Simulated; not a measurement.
# C6NH7, PBE: a self-consistent calculation at fixed positions

Program: an electronic-structure code (development build), plane waves with its own PAW datasets. The system is an isolated atom, molecule or cluster in a periodic box.

## Input

Lengths are in Å, energies in eV and positions fractional. Keys for the starting density, mixing and convergence are left out.

```yaml
crystal:
  lattice:
    - [13.101502, 0.0, 0.0]
    - [0.0, 11.28143, 0.0]
    - [0.0, 0.0, 14.631793]
  atoms:
    - { symbol: C, position: [0.565710654, 0.45000489, 0.454584747] }
    - { symbol: "N", position: [0.627014658, 0.465730727, 0.533247295] }
    - { symbol: C, position: [0.600415526, 0.50434059, 0.611034361] }
    - { symbol: C, position: [0.49709857, 0.560144987, 0.622103391] }
    - { symbol: C, position: [0.43258258, 0.543857946, 0.545891524] }
    - { symbol: C, position: [0.469527099, 0.50048644, 0.46181751] }
    - { symbol: C, position: [0.402767307, 0.488301114, 0.38197004] }
    - { symbol: H, position: [0.597320616, 0.419289095, 0.394432614] }
    - { symbol: H, position: [0.646338949, 0.510802882, 0.677004884] }
    - { symbol: H, position: [0.471470313, 0.589281598, 0.683327186] }
    - { symbol: H, position: [0.358733203, 0.580538449, 0.54931836] }
    - { symbol: H, position: [0.446809353, 0.489477484, 0.316672814] }
    - { symbol: H, position: [0.363924347, 0.570436671, 0.372287263] }
    - { symbol: H, position: [0.353661051, 0.410718402, 0.388748384] }
kpoints:
  mp_grid: { grid: [1, 1, 1], shift: [0.0, 0.0, 0.0] }
magnetization:
  spin_polarized: false
scf:
  occupations: { method: fixed }
  lower_state_search: "off"
hamiltonian:
  pseudopotentials: { kind: paw }
  xc: pbe
basis:
  ecutwfc: 420
```

## Result

- Free energy: -1999.9425 eV per cell, -142.8530 eV per atom (its zero depends on the PAW datasets)
- Valence electrons: 36
- k-points at the start of the run: 1
- Spin: not polarised

Electrons near each atom are the smooth valence density's integral over a sphere (radii in Å: C 1.06, N 1.02, H 0.66). The spheres may overlap, only waves up to 11 Å⁻¹ are summed, and the values aren't ionic charges.

| Atom | Electrons |
|---|---|
| C 1 | 4.72 |
| N 2 | 5.48 |
| C 3 | 4.80 |
| C 4 | 4.57 |
| C 5 | 4.67 |
| C 6 | 4.79 |
| C 7 | 4.72 |
| H 8 | 0.94 |
| H 9 | 0.82 |
| H 10 | 0.97 |
| H 11 | 0.92 |
| H 12 | 0.85 |
| H 13 | 0.91 |
| H 14 | 0.87 |

Long-wave Fourier components of the smooth valence density, as its integral over the cell times exp(-iG·r), in electrons:

| h k l | d, Å | Re | Im |
|---|---|---|---|
| 0 0 1 | 14.632 | -29.3 | 1.96 |
| 1 0 0 | 13.101 | -29.6 | 1.43 |
| 0 1 0 | 11.281 | -33.3 | 0.42 |
| 1 0 1 | 9.761 | 19.9 | -3.41 |
| 1 0 -1 | 9.761 | 28.2 | 0.14 |
| 0 1 1 | 8.934 | 24.5 | -1.62 |
| 0 1 -1 | 8.934 | 29.7 | 1.84 |
| 1 1 0 | 8.549 | 29.3 | -2.22 |
| 1 -1 0 | 8.549 | 25.4 | -0.76 |
| 1 1 1 | 7.381 | -17.8 | 3.63 |
| 1 1 -1 | 7.381 | -30.4 | 0.05 |
| 1 -1 1 | 7.381 | -18.7 | 2.67 |
| 1 -1 -1 | 7.381 | -22.0 | 0.20 |
| 0 0 2 | 7.316 | 14.2 | -2.47 |

This state isn't known to be the ground state.
